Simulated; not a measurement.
# SmPt3, PBE: a self-consistent calculation at fixed positions

Program: an electronic-structure code (development build), plane waves with its own PAW datasets. The cell is a known structure type with other elements put in, then strained and with its atoms displaced. It was generated, and needn't be a real material.

## Input

Lengths are in Å, energies in eV and positions fractional. Keys for the starting density, mixing and convergence are left out.

```yaml
crystal:
  lattice:
    - [4.281457, 0.015211, -5.3e-05]
    - [0.015211, 4.218707, 0.073754]
    - [-5.3e-05, 0.073754, 4.372192]
  atoms:
    - { symbol: Sm, position: [0.992414, 0.080672, 0.993224] }
    - { symbol: Pt, position: [0.044844, 0.509844, 0.454494] }
    - { symbol: Pt, position: [0.504006, 0.946808, 0.433311] }
    - { symbol: Pt, position: [0.521335, 0.480002, 0.999968] }
kpoints:
  mp_grid: { grid: [4, 4, 4], shift: [0.5, 0.0, 0.5] }
magnetization:
  spin_polarized: false
scf:
  occupations: { method: fermi_dirac }
  lower_state_search: "off"
hamiltonian:
  pseudopotentials: { kind: paw }
  xc: pbe
basis:
  ecutwfc: 420
```

## Result

- Free energy: -45811.4580 eV per cell, -11452.8645 eV per atom (its zero depends on the PAW datasets)
- Energy extrapolated to zero smearing: -45811.0452 eV per cell
- Valence electrons: 70
- k-points at the start of the run: 32
- Spin: not polarised

Electrons near each atom are the smooth valence density's integral over a sphere (radii in Å: Sm 1.40, Pt 1.40). The spheres may overlap, only waves up to 11 Å⁻¹ are summed, and the values aren't ionic charges.

| Atom | Electrons |
|---|---|
| Sm 1 | 13.89 |
| Pt 2 | 16.89 |
| Pt 3 | 16.87 |
| Pt 4 | 16.92 |

Long-wave Fourier components of the smooth valence density, as its integral over the cell times exp(-iG·r), in electrons:

| h k l | d, Å | Re | Im |
|---|---|---|---|
| 0 0 1 | 4.370 | -0.73 | -9.21 |
| 1 0 0 | 4.281 | -2.94 | -1.09 |
| 0 1 0 | 4.217 | -4.54 | -1.91 |
| 0 1 1 | 3.088 | -0.37 | -10.6 |
| 1 0 -1 | 3.059 | -1.51 | 2.76 |
| 1 0 1 | 3.058 | -3.05 | 6.45 |
| 1 1 0 | 3.015 | -2.00 | -3.60 |
| 1 -1 0 | 2.994 | -2.94 | 7.92 |
| 0 1 -1 | 2.984 | -4.01 | -8.60 |
| 1 1 1 | 2.511 | 30.9 | 2.52 |
| 1 -1 -1 | 2.498 | 28.7 | -9.41 |
| 1 1 -1 | 2.454 | 30.3 | -9.44 |
| 1 -1 1 | 2.442 | 31.1 | 2.70 |
| 0 0 2 | 2.185 | 24.3 | 9.95 |

This state isn't known to be the ground state.
